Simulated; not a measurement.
# NaBiCs2Cl6, PBE: a self-consistent calculation at fixed positions

Program: an electronic-structure code (development build), plane waves with its own PAW datasets. The cell matches entry 4002957 of the Crystallography Open Database, at 1.048 times its volume per atom.

## Input

Lengths are in Å, energies in eV and positions fractional. Keys for the starting density, mixing and convergence are left out.

```yaml
crystal:
  lattice:
    - [0.0, 5.507627, 5.507627]
    - [5.507627, 0.0, 5.507627]
    - [5.507627, 5.507627, 0.0]
  atoms:
    - { symbol: Na, position: [0.0, 0.0, 0.0] }
    - { symbol: Bi, position: [0.5, 0.5, 0.5] }
    - { symbol: Cs, position: [0.25, 0.25, 0.25] }
    - { symbol: Cs, position: [0.75, 0.75, 0.75] }
    - { symbol: Cl, position: [0.7477, 0.2523, 0.2523] }
    - { symbol: Cl, position: [0.2523, 0.7477, 0.2523] }
    - { symbol: Cl, position: [0.2523, 0.7477, 0.7477] }
    - { symbol: Cl, position: [0.7477, 0.2523, 0.7477] }
    - { symbol: Cl, position: [0.2523, 0.2523, 0.7477] }
    - { symbol: Cl, position: [0.7477, 0.7477, 0.2523] }
kpoints:
  mp_grid: { grid: [3, 3, 3], shift: [0.0, 0.0, 0.0] }
magnetization:
  spin_polarized: false
scf:
  occupations: { method: fermi_dirac }
  lower_state_search: "off"
hamiltonian:
  pseudopotentials: { kind: paw }
  xc: pbe
basis:
  ecutwfc: 420
```

## Result

- Free energy: -31717.7672 eV per cell, -3171.7767 eV per atom (its zero depends on the PAW datasets)
- Energy extrapolated to zero smearing: -31717.7672 eV per cell
- Valence electrons: 84
- k-points at the start of the run: 4
- Spin: not polarised

Electrons near each atom are the smooth valence density's integral over a sphere (radii in Å: Na 1.40, Bi 1.40, Cs 1.40, Cl 1.28). The spheres may overlap, only waves up to 11 Å⁻¹ are summed, and the values aren't ionic charges.

| Atom | Electrons |
|---|---|
| Na 1 | 8.25 |
| Bi 2 | 12.54 |
| Cs 3 | 6.67 |
| Cs 4 | 6.67 |
| Cl 5 | 6.20 |
| Cl 6 | 6.20 |
| Cl 7 | 6.20 |
| Cl 8 | 6.20 |
| Cl 9 | 6.20 |
| Cl 10 | 6.20 |

Long-wave Fourier components of the smooth valence density, as its integral over the cell times exp(-iG·r), in electrons:

| h k l | d, Å | Re | Im |
|---|---|---|---|
| 0 1 0 | 6.360 | -4.86 | 0.00 |
| 1 0 0 | 6.360 | -4.86 | 0.00 |
| 0 0 1 | 6.360 | -4.86 | 0.00 |
| 1 1 1 | 6.360 | -4.86 | 0.00 |
| 0 1 1 | 5.508 | 18.9 | 0.00 |
| 1 0 1 | 5.508 | 18.9 | 0.00 |
| 1 1 0 | 5.508 | 18.9 | 0.00 |
| 0 1 -1 | 3.894 | 16.5 | 0.00 |
| 1 0 -1 | 3.894 | 16.5 | 0.00 |
| 1 1 2 | 3.894 | 16.5 | 0.00 |
| 1 2 1 | 3.894 | 16.5 | 0.00 |
| 1 -1 0 | 3.894 | 16.5 | 0.00 |
| 2 1 1 | 3.894 | 16.5 | 0.00 |
| 0 2 1 | 3.321 | -1.59 | 0.00 |

This state isn't known to be the ground state.
